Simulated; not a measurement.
# Rb3Hg3F9, PBEsol: a self-consistent calculation at fixed positions

Program: an electronic-structure code (development build), plane waves with its own PAW datasets. The cell is a slab in vacuum. It was generated, and needn't be a real material.

## Input

Lengths are in Å, energies in eV and positions fractional. Keys for the starting density, mixing and convergence are left out.

```yaml
crystal:
  lattice:
    - [4.435651, 0.0, 0.0]
    - [-0.065977, -6.249847, 0.0]
    - [0.0, 0.0, 21.9896152]
  atoms:
    - { symbol: Rb, position: [0.99978, 0.36235, 0.39063799] }
    - { symbol: Rb, position: [0.01279, 0.856298, 0.53400511] }
    - { symbol: Rb, position: [0.047096, 0.351811, 0.67917125] }
    - { symbol: Hg, position: [0.511648, 0.85678, 0.39524605] }
    - { symbol: Hg, position: [0.514178, 0.357146, 0.53110319] }
    - { symbol: Hg, position: [0.512527, 0.856945, 0.67632605] }
    - { symbol: F, position: [0.501296, 0.127864, 0.32095488] }
    - { symbol: F, position: [0.504286, 0.616515, 0.4676678] }
    - { symbol: F, position: [0.514791, 0.115633, 0.6075444] }
    - { symbol: F, position: [0.004966, 0.876171, 0.39030654] }
    - { symbol: F, position: [0.015494, 0.344656, 0.53550593] }
    - { symbol: F, position: [0.02457, 0.857236, 0.67801166] }
    - { symbol: F, position: [0.499875, 0.636153, 0.32082875] }
    - { symbol: F, position: [0.504681, 0.125402, 0.46085104] }
    - { symbol: F, position: [0.507439, 0.603454, 0.60640534] }
kpoints:
  mp_grid: { grid: [4, 3, 1], shift: [0.0, 0.5, 0.0] }
magnetization:
  spin_polarized: false
scf:
  occupations: { method: fermi_dirac }
hamiltonian:
  pseudopotentials: { kind: paw }
  xc: pbesol
basis:
  ecutwfc: 420
efield:
  axis: 3
  dipole_correction: true
```

## Result

- Free energy: -57858.9330 eV per cell, -3857.2622 eV per atom (its zero depends on the PAW datasets)
- Energy extrapolated to zero smearing: -57858.8214 eV per cell
- Valence electrons: 150
- k-points at the start of the run: 7
- Spin: not polarised

Electrons near each atom are the smooth valence density's integral over a sphere (radii in Å: Rb 1.40, Hg 1.40, F 0.96). The spheres may overlap, only waves up to 11 Å⁻¹ are summed, and the values aren't ionic charges.

| Atom | Electrons |
|---|---|
| Rb 1 | 7.44 |
| Rb 2 | 7.44 |
| Rb 3 | 7.43 |
| Hg 4 | 18.49 |
| Hg 5 | 18.62 |
| Hg 6 | 18.59 |
| F 7 | 6.51 |
| F 8 | 6.69 |
| F 9 | 6.67 |
| F 10 | 6.63 |
| F 11 | 6.67 |
| F 12 | 6.64 |
| F 13 | 6.55 |
| F 14 | 6.68 |
| F 15 | 6.67 |

Long-wave Fourier components of the smooth valence density, as its integral over the cell times exp(-iG·r), in electrons:

| h k l | d, Å | Re | Im |
|---|---|---|---|
| 0 0 1 | 21.990 | -109 | 9.92 |
| 0 0 2 | 10.995 | 25.0 | -4.35 |
| 0 0 3 | 7.330 | 27.9 | -9.89 |
| 0 1 0 | 6.250 | 11.4 | 12.3 |
| 0 1 1 | 6.012 | -4.17 | -1.90 |
| 0 1 -1 | 6.012 | -1.88 | -2.86 |
| 0 0 4 | 5.497 | -20.6 | 12.2 |
| 0 1 2 | 5.433 | -20.9 | -10.8 |
| 0 1 -2 | 5.433 | -6.70 | -23.8 |
| 0 1 3 | 4.756 | 43.9 | 10.3 |
| 0 1 -3 | 4.756 | 2.66 | 45.5 |
| 1 0 0 | 4.435 | -48.4 | 1.06 |
| 0 0 5 | 4.398 | -11.6 | 5.15 |
| 1 0 1 | 4.348 | 36.9 | 2.88 |

This state isn't known to be the ground state.
